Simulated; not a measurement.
# Re2K2F8Pb, LDA: a self-consistent calculation at fixed positions

Program: an electronic-structure code (development build), plane waves with its own PAW datasets. The cell is a known structure type with other elements put in, at an estimated volume. It was generated, and needn't be a real material.

## Input

Lengths are in Å, energies in eV and positions fractional. Keys for the starting density, mixing and convergence are left out.

```yaml
crystal:
  lattice:
    - [5.60814246, 0.0, 0.0]
    - [-2.80407173, 4.85679522, 0.0]
    - [-2.80407173, 1.61892838, 7.02516819]
  atoms:
    - { symbol: Re, position: [0.407, 0.593, 0.221] }
    - { symbol: Re, position: [0.593, 0.407, 0.779] }
    - { symbol: K, position: [0.206, 0.794, 0.618] }
    - { symbol: K, position: [0.794, 0.206, 0.382] }
    - { symbol: F, position: [0.33, 0.67, 0.99] }
    - { symbol: F, position: [0.67, 0.33, 0.01] }
    - { symbol: Pb, position: [0.0, 0.0, 0.0] }
    - { symbol: F, position: [0.277, 0.723, 0.293] }
    - { symbol: F, position: [0.277, 0.261, 0.293] }
    - { symbol: F, position: [0.739, 0.723, 0.293] }
    - { symbol: F, position: [0.723, 0.277, 0.707] }
    - { symbol: F, position: [0.261, 0.277, 0.707] }
    - { symbol: F, position: [0.723, 0.739, 0.707] }
kpoints:
  mp_grid: { grid: [4, 4, 3], shift: [0.0, 0.0, 0.5] }
magnetization:
  spin_polarized: false
scf:
  occupations: { method: fermi_dirac }
  lower_state_search: "off"
hamiltonian:
  pseudopotentials: { kind: paw }
  xc: lda
basis:
  ecutwfc: 420
```

## Result

- Free energy: -42130.6351 eV per cell, -3240.8181 eV per atom (its zero depends on the PAW datasets)
- Energy extrapolated to zero smearing: -42130.4113 eV per cell
- Valence electrons: 118
- k-points at the start of the run: 17
- Spin: not polarised

Electrons near each atom are the smooth valence density's integral over a sphere (radii in Å: Re 1.40, K 1.40, F 0.96, Pb 1.40). The spheres may overlap, only waves up to 11 Å⁻¹ are summed, and the values aren't ionic charges.

| Atom | Electrons |
|---|---|
| Re 1 | 18.70 |
| Re 2 | 18.70 |
| K 3 | 7.87 |
| K 4 | 7.87 |
| F 5 | 7.01 |
| F 6 | 7.01 |
| Pb 7 | 12.10 |
| F 8 | 7.10 |
| F 9 | 7.10 |
| F 10 | 7.10 |
| F 11 | 7.10 |
| F 12 | 7.10 |
| F 13 | 7.10 |

Long-wave Fourier components of the smooth valence density, as its integral over the cell times exp(-iG·r), in electrons:

| h k l | d, Å | Re | Im |
|---|---|---|---|
| 0 0 1 | 7.025 | 8.35 | 0.00 |
| 0 1 0 | 4.733 | -15.9 | 0.00 |
| 1 0 0 | 4.733 | -15.9 | 0.00 |
| 1 -1 -1 | 4.733 | -15.9 | 0.00 |
| 1 0 -1 | 4.411 | 14.1 | 0.00 |
| 0 1 1 | 4.411 | 14.1 | 0.00 |
| 1 -1 0 | 4.411 | 14.1 | 0.00 |
| 0 1 -1 | 3.571 | -13.7 | 0.00 |
| 1 0 1 | 3.571 | -13.7 | 0.00 |
| 1 -1 -2 | 3.571 | -13.7 | 0.00 |
| 0 0 2 | 3.513 | -25.8 | 0.00 |
| 0 1 2 | 3.183 | 27.0 | 0.00 |
| 1 -1 1 | 3.183 | 27.0 | 0.00 |
| 1 0 -2 | 3.183 | 27.0 | 0.00 |

This state isn't known to be the ground state.
